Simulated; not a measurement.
# Na4HgP2, r2SCAN: a self-consistent calculation at fixed positions

Program: an electronic-structure code (development build), plane waves with its own PAW datasets. The cell matches entry 7222946 of the Crystallography Open Database, at 0.981 times its volume per atom.

## Input

Lengths are in Å, energies in eV and positions fractional. Keys for the starting density, mixing and convergence are left out.

```yaml
crystal:
  lattice:
    - [4.975632, 0.0, 0.0]
    - [-2.487816, 4.309028, 0.0]
    - [0.0, -2.872682, 8.427507]
  atoms:
    - { symbol: Na, position: [0.2075, 0.415, 0.6225] }
    - { symbol: Na, position: [0.7925, 0.585, 0.3775] }
    - { symbol: Hg, position: [0.0, 0.0, 0.0] }
    - { symbol: P, position: [0.0933, 0.1866, 0.2799] }
    - { symbol: P, position: [0.9067, 0.8134, 0.7201] }
    - { symbol: Na, position: [0.4019, 0.8038, 0.2057] }
    - { symbol: Na, position: [0.5981, 0.1962, 0.7943] }
kpoints:
  mp_grid: { grid: [4, 5, 2], shift: [0.0, 0.0, 0.0] }
magnetization:
  spin_polarized: false
scf:
  occupations: { method: gaussian, width: 0.1092 }
  lower_state_search: "off"
hamiltonian:
  pseudopotentials: { kind: paw }
  xc: r2scan
total_charge: -1
basis:
  ecutwfc: 500
```

## Result

- Free energy: -21298.2330 eV per cell, -3042.6047 eV per atom (its zero depends on the PAW datasets)
- Energy extrapolated to zero smearing: -21298.2260 eV per cell
- Valence electrons: 67
- k-points at the start of the run: 22
- Spin: not polarised

Electrons near each atom are the smooth valence density's integral over a sphere (radii in Å: Na 1.40, Hg 1.40, P 1.39). The spheres may overlap, only waves up to 11 Å⁻¹ are summed, and the values aren't ionic charges.

| Atom | Electrons |
|---|---|
| Na 1 | 8.31 |
| Na 2 | 8.31 |
| Hg 3 | 18.83 |
| P 4 | 4.59 |
| P 5 | 4.59 |
| Na 6 | 8.31 |
| Na 7 | 8.31 |

Long-wave Fourier components of the smooth valence density, as its integral over the cell times exp(-iG·r), in electrons:

| h k l | d, Å | Re | Im |
|---|---|---|---|
| 0 0 1 | 8.428 | 9.51 | 0.00 |
| 0 1 -1 | 4.248 | 12.6 | 0.00 |
| 1 0 0 | 4.248 | 12.6 | 0.00 |
| 1 -1 0 | 4.248 | 12.6 | 0.00 |
| 0 0 2 | 4.214 | -2.59 | 0.00 |
| 0 1 0 | 4.079 | 9.80 | 0.00 |
| 1 0 -1 | 4.079 | 9.78 | 0.00 |
| 1 -1 1 | 4.079 | 9.79 | 0.00 |
| 1 0 1 | 3.560 | 6.30 | 0.00 |
| 1 -1 -1 | 3.560 | 6.30 | 0.00 |
| 0 1 -2 | 3.560 | 6.31 | 0.00 |
| 0 1 1 | 3.280 | 36.1 | 0.00 |
| 1 0 -2 | 3.280 | 36.1 | 0.00 |
| 1 -1 2 | 3.280 | 36.1 | 0.00 |

This state isn't known to be the ground state.
